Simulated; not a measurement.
# Fe10Si6, r2SCAN: a self-consistent calculation at fixed positions

Program: an electronic-structure code (development build), plane waves with its own PAW datasets. The cell is disordered. It was generated, and needn't be a real material.

## Input

Lengths are in Å, energies in eV and positions fractional. Keys for the starting density, mixing and convergence are left out.

```yaml
crystal:
  lattice:
    - [5.635577, 0.427502, -0.266657]
    - [0.740201, 5.885616, 0.852934]
    - [-0.039312, -0.777643, 5.765986]
  atoms:
    - { symbol: Fe, position: [0.035231, 0.247886, 0.5384] }
    - { symbol: Fe, position: [0.976665, 0.565187, 0.909293] }
    - { symbol: Fe, position: [0.621368, 0.192111, 0.168124] }
    - { symbol: Fe, position: [0.200525, 0.970191, 0.870144] }
    - { symbol: Fe, position: [0.518623, 0.8877, 0.577138] }
    - { symbol: Fe, position: [0.228139, 0.650944, 0.62282] }
    - { symbol: Fe, position: [0.987652, 0.911256, 0.220711] }
    - { symbol: Fe, position: [0.570362, 0.553479, 0.968006] }
    - { symbol: Fe, position: [0.262048, 0.552085, 0.229299] }
    - { symbol: Fe, position: [0.451308, 0.287101, 0.5258] }
    - { symbol: Si, position: [0.713086, 0.522312, 0.608042] }
    - { symbol: Si, position: [0.323056, 0.308124, 0.884729] }
    - { symbol: Si, position: [0.772176, 0.21241, 0.814904] }
    - { symbol: Si, position: [0.697978, 0.890295, 0.935116] }
    - { symbol: Si, position: [0.447513, 0.856225, 0.192491] }
    - { symbol: Si, position: [0.215714, 0.184329, 0.200247] }
kpoints:
  mp_grid: { grid: [3, 3, 3], shift: [0.5, 0.5, 0.5] }
magnetization:
  spin_polarized: false
scf:
  occupations: { method: fermi_dirac, width: 0.0219 }
  lower_state_search: "off"
hamiltonian:
  pseudopotentials: { kind: paw }
  xc: r2scan
basis:
  ecutwfc: 500
```

## Result

- Free energy: -48679.6433 eV per cell, -3042.4777 eV per atom (its zero depends on the PAW datasets)
- Energy extrapolated to zero smearing: -48679.6212 eV per cell
- Valence electrons: 184
- k-points at the start of the run: 14
- Spin: not polarised

Electrons near each atom are the smooth valence density's integral over a sphere (radii in Å: Fe 1.40, Si 1.40). The spheres may overlap, only waves up to 11 Å⁻¹ are summed, and the values aren't ionic charges.

| Atom | Electrons |
|---|---|
| Fe 1 | 16.06 |
| Fe 2 | 16.30 |
| Fe 3 | 16.52 |
| Fe 4 | 16.25 |
| Fe 5 | 16.17 |
| Fe 6 | 15.91 |
| Fe 7 | 15.98 |
| Fe 8 | 16.63 |
| Fe 9 | 16.31 |
| Fe 10 | 16.56 |
| Si 11 | 4.17 |
| Si 12 | 4.55 |
| Si 13 | 4.31 |
| Si 14 | 4.51 |
| Si 15 | 4.44 |
| Si 16 | 4.54 |

Long-wave Fourier components of the smooth valence density, as its integral over the cell times exp(-iG·r), in electrons:

| h k l | d, Å | Re | Im |
|---|---|---|---|
| 0 1 0 | 5.882 | -7.65 | 0.95 |
| 0 0 1 | 5.805 | 2.02 | 4.75 |
| 1 0 0 | 5.542 | -7.96 | -26.8 |
| 1 1 0 | 4.485 | 15.7 | 14.5 |
| 0 1 1 | 4.177 | -17.3 | 9.11 |
| 1 0 -1 | 4.149 | 1.11 | 14.5 |
| 0 1 -1 | 4.088 | 1.34 | 21.2 |
| 1 0 1 | 3.882 | 16.0 | 15.5 |
| 1 -1 0 | 3.696 | -8.66 | -1.98 |
| 1 1 -1 | 3.615 | -21.0 | 13.6 |
| 1 1 1 | 3.487 | 43.5 | -19.7 |
| 1 -1 -1 | 3.203 | 1.81 | -17.8 |
| 1 -1 1 | 3.039 | 11.6 | -36.0 |
| 0 2 0 | 2.941 | 8.04 | -9.02 |

This state isn't known to be the ground state.
